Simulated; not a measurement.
# Li2O2CuN2H2Bi, r2SCAN: a self-consistent calculation at fixed positions

Program: an electronic-structure code (development build), plane waves with its own PAW datasets. The cell is a stack of two films. It was generated, and needn't be a real material.

## Input

Lengths are in Å, energies in eV and positions fractional. Keys for the starting density, mixing and convergence are left out.

```yaml
crystal:
  lattice:
    - [3.339489, 0.094259, 0.067832]
    - [-0.083605, -3.111193, 0.118289]
    - [0.20622, -0.405445, 10.310251]
  atoms:
    - { symbol: Li, position: [0.031268, 0.510593, 0.091893] }
    - { symbol: Li, position: [0.615991, 0.052611, 0.036545] }
    - { symbol: O, position: [0.626913, 0.549182, 0.149857] }
    - { symbol: O, position: [0.55494, 0.613901, 0.397246] }
    - { symbol: Cu, position: [0.566597, 0.038306, 0.240721] }
    - { symbol: "N", position: [0.628813, 0.594276, 0.641902] }
    - { symbol: "N", position: [0.147853, 0.103422, 0.614082] }
    - { symbol: H, position: [0.166433, 0.681934, 0.533889] }
    - { symbol: H, position: [0.691914, 0.065199, 0.724126] }
    - { symbol: Bi, position: [0.152504, 0.641757, 0.88579] }
kpoints:
  mp_grid: { grid: [5, 6, 2], shift: [0.5, 0.5, 0.5] }
magnetization:
  spin_polarized: true
scf:
  occupations: { method: fermi_dirac }
hamiltonian:
  pseudopotentials: { kind: paw }
  xc: r2scan
basis:
  ecutwfc: 500
```

## Result

- Free energy: -21375.0925 eV per cell, -2137.5092 eV per atom (its zero depends on the PAW datasets)
- Energy extrapolated to zero smearing: -21375.0472 eV per cell
- Valence electrons: 64
- k-points at the start of the run: 30
- Spin: collinear
- Total spin moment of the cell: about -1.4 μB

Electrons near each atom are the smooth valence density's integral over a sphere (radii in Å: Li 1.40, O 0.95, Cu 1.40, N 1.02, H 0.66, Bi 1.40). The spheres may overlap, only waves up to 11 Å⁻¹ are summed, and the values aren't ionic charges. The spin moments are the program's own, from other spheres that don't overlap.

| Atom | Electrons | Spin moment, μB |
|---|---|---|
| Li 1 | 5.59 | 0.00 |
| Li 2 | 3.97 | 0.00 |
| O 3 | 5.91 | -0.07 |
| O 4 | 5.32 | -0.89 |
| Cu 5 | 19.29 | -0.35 |
| N 6 | 4.24 | 0.81 |
| N 7 | 4.25 | -0.73 |
| H 8 | 0.41 | 0.06 |
| H 9 | 0.45 | -0.06 |
| Bi 10 | 13.01 | 0.01 |

Long-wave Fourier components of the smooth valence density, as its integral over the cell times exp(-iG·r), in electrons:

| h k l | d, Å | Re | Im |
|---|---|---|---|
| 0 0 1 | 10.280 | 7.73 | -11.6 |
| 0 0 2 | 5.140 | -12.7 | -2.62 |
| 0 0 3 | 3.427 | -4.30 | 17.6 |
| 1 0 0 | 3.333 | -16.3 | 4.77 |
| 1 0 1 | 3.212 | 18.0 | 18.4 |
| 1 0 -1 | 3.131 | -9.43 | -22.6 |
| 0 1 0 | 3.100 | 1.46 | 6.79 |
| 0 1 1 | 3.035 | -7.64 | -8.72 |
| 0 1 -1 | 2.905 | 1.81 | 13.3 |
| 1 0 2 | 2.854 | 22.2 | -3.79 |
| 0 1 2 | 2.753 | -20.1 | -0.35 |
| 1 0 -2 | 2.743 | 5.62 | -11.5 |
| 0 0 4 | 2.570 | -4.38 | 7.22 |
| 0 1 -2 | 2.567 | -5.31 | 7.60 |

This state isn't known to be the ground state.
